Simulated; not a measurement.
# Br4Zn2S8, r2SCAN: a self-consistent calculation at fixed positions

Program: an electronic-structure code (development build), plane waves with its own PAW datasets. The cell is a known structure type with other elements put in, then strained and with its atoms displaced. It was generated, and needn't be a real material.

## Input

Lengths are in Å, energies in eV and positions fractional. Keys for the starting density, mixing and convergence are left out.

```yaml
crystal:
  lattice:
    - [-0.062341, 5.294415, 5.483108]
    - [5.273428, 0.006607, 5.41416]
    - [5.229315, 5.181354, 0.05072]
  atoms:
    - { symbol: Br, position: [0.979729, 0.031764, 2.4e-05] }
    - { symbol: Br, position: [0.483402, 0.010536, 0.004444] }
    - { symbol: Br, position: [0.006559, 0.975922, 0.512865] }
    - { symbol: Br, position: [0.035076, 0.460198, 0.014503] }
    - { symbol: Zn, position: [0.381206, 0.376877, 0.370277] }
    - { symbol: Zn, position: [0.623539, 0.648343, 0.603227] }
    - { symbol: S, position: [0.251289, 0.225243, 0.222947] }
    - { symbol: S, position: [0.20942, 0.734854, 0.770337] }
    - { symbol: S, position: [0.236046, 0.227996, 0.816139] }
    - { symbol: S, position: [0.762531, 0.241547, 0.743622] }
    - { symbol: S, position: [0.790499, 0.234686, 0.253285] }
    - { symbol: S, position: [0.77762, 0.748077, 0.773151] }
    - { symbol: S, position: [0.252274, 0.796368, 0.229841] }
    - { symbol: S, position: [0.777245, 0.75188, 0.200212] }
kpoints:
  mp_grid: { grid: [3, 3, 3], shift: [0.0, 0.5, 0.0] }
magnetization:
  spin_polarized: false
scf:
  occupations: { method: fermi_dirac }
  lower_state_search: "off"
hamiltonian:
  pseudopotentials: { kind: paw }
  xc: r2scan
basis:
  ecutwfc: 500
```

## Result

- Free energy: -25053.7221 eV per cell, -1789.5516 eV per atom (its zero depends on the PAW datasets)
- Energy extrapolated to zero smearing: -25053.5600 eV per cell
- Valence electrons: 100
- k-points at the start of the run: 14
- Spin: not polarised

Electrons near each atom are the smooth valence density's integral over a sphere (radii in Å: Br 1.40, Zn 1.40, S 1.32). The spheres may overlap, only waves up to 11 Å⁻¹ are summed, and the values aren't ionic charges.

| Atom | Electrons |
|---|---|
| Br 1 | 6.10 |
| Br 2 | 6.29 |
| Br 3 | 6.14 |
| Br 4 | 6.38 |
| Zn 5 | 10.88 |
| Zn 6 | 10.97 |
| S 7 | 5.42 |
| S 8 | 5.24 |
| S 9 | 5.41 |
| S 10 | 5.18 |
| S 11 | 5.26 |
| S 12 | 5.20 |
| S 13 | 5.25 |
| S 14 | 5.22 |

Long-wave Fourier components of the smooth valence density, as its integral over the cell times exp(-iG·r), in electrons:

| h k l | d, Å | Re | Im |
|---|---|---|---|
| 1 0 0 | 6.228 | 0.19 | -1.05 |
| 1 1 1 | 6.129 | -3.35 | -0.32 |
| 0 1 0 | 6.122 | -0.05 | -0.81 |
| 0 0 1 | 6.052 | 0.92 | -1.65 |
| 1 1 0 | 5.422 | -1.06 | -0.86 |
| 0 1 1 | 5.282 | -0.39 | -3.87 |
| 1 0 1 | 5.233 | 1.19 | -1.67 |
| 2 1 1 | 3.808 | -19.6 | 3.26 |
| 1 0 -1 | 3.789 | 19.5 | -4.66 |
| 1 2 1 | 3.778 | -19.3 | -0.94 |
| 1 -1 0 | 3.755 | 18.9 | 0.94 |
| 0 1 -1 | 3.724 | 19.2 | -3.65 |
| 1 1 2 | 3.680 | -19.8 | -1.18 |
| 2 1 0 | 3.281 | 17.8 | 0.41 |

This state isn't known to be the ground state.
